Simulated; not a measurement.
# Ba2Sb4Ga, a composed functional: a self-consistent calculation at fixed positions

Program: an electronic-structure code (development build), plane waves with its own PAW datasets. The cell is a crystal's, with a point defect. It was generated, and needn't be a real material.

## Input

Lengths are in Å, energies in eV and positions fractional. Keys for the starting density, mixing and convergence are left out.

```yaml
crystal:
  lattice:
    - [5.460004, -0.057485, -0.005283]
    - [-0.048379, 4.568125, 0.017668]
    - [-2.001939, 0.058449, 9.803055]
  atoms:
    - { symbol: Ba, position: [0.420842, 0.236111, 0.293916] }
    - { symbol: Ba, position: [0.61699, 0.750939, 0.716892] }
    - { symbol: Sb, position: [0.817824, 0.239404, 0.018827] }
    - { symbol: Sb, position: [0.15266, 0.752396, 0.966531] }
    - { symbol: Sb, position: [0.029628, 0.225421, 0.596883] }
    - { symbol: Sb, position: [0.964421, 0.738399, 0.380991] }
    - { symbol: Ga, position: [0.336453, 0.24124, 0.89835] }
kpoints:
  mp_grid: { grid: [4, 4, 2], shift: [0.0, 0.5, 0.5] }
magnetization:
  spin_polarized: false
scf:
  occupations: { method: fermi_dirac }
  lower_state_search: "off"
hamiltonian:
  pseudopotentials: { kind: paw }
  xc: { exchange: r2scan, correlation: pbe }
basis:
  ecutwfc: 500
```

## Result

- Free energy: -41716.4128 eV per cell, -5959.4875 eV per atom (its zero depends on the PAW datasets)
- Energy extrapolated to zero smearing: -41716.3535 eV per cell
- Valence electrons: 93
- k-points at the start of the run: 16
- Spin: not polarised

Electrons near each atom are the smooth valence density's integral over a sphere (radii in Å: Ba 1.40, Sb 1.40, Ga 1.40). The spheres may overlap, only waves up to 11 Å⁻¹ are summed, and the values aren't ionic charges.

| Atom | Electrons |
|---|---|
| Ba 1 | 7.33 |
| Ba 2 | 7.34 |
| Sb 3 | 13.09 |
| Sb 4 | 13.17 |
| Sb 5 | 13.02 |
| Sb 6 | 13.01 |
| Ga 7 | 12.06 |

Long-wave Fourier components of the smooth valence density, as its integral over the cell times exp(-iG·r), in electrons:

| h k l | d, Å | Re | Im |
|---|---|---|---|
| 0 0 1 | 9.801 | 11.7 | 7.32 |
| 1 0 0 | 5.348 | 19.9 | -6.78 |
| 1 0 -1 | 5.149 | -13.9 | -3.55 |
| 0 0 2 | 4.900 | 19.7 | 14.2 |
| 0 1 0 | 4.567 | 3.04 | -10.7 |
| 1 0 1 | 4.342 | -3.22 | -9.27 |
| 0 1 1 | 4.152 | 6.61 | -5.90 |
| 0 1 -1 | 4.128 | -5.80 | -8.71 |
| 1 0 -2 | 4.040 | 7.51 | 1.20 |
| 1 -1 0 | 3.506 | 0.60 | -7.88 |
| 1 -1 -1 | 3.456 | -1.18 | -11.7 |
| 1 1 0 | 3.441 | 0.52 | 6.64 |
| 1 1 -1 | 3.380 | -0.15 | 9.71 |
| 0 1 2 | 3.354 | -11.0 | -7.72 |

This state isn't known to be the ground state.
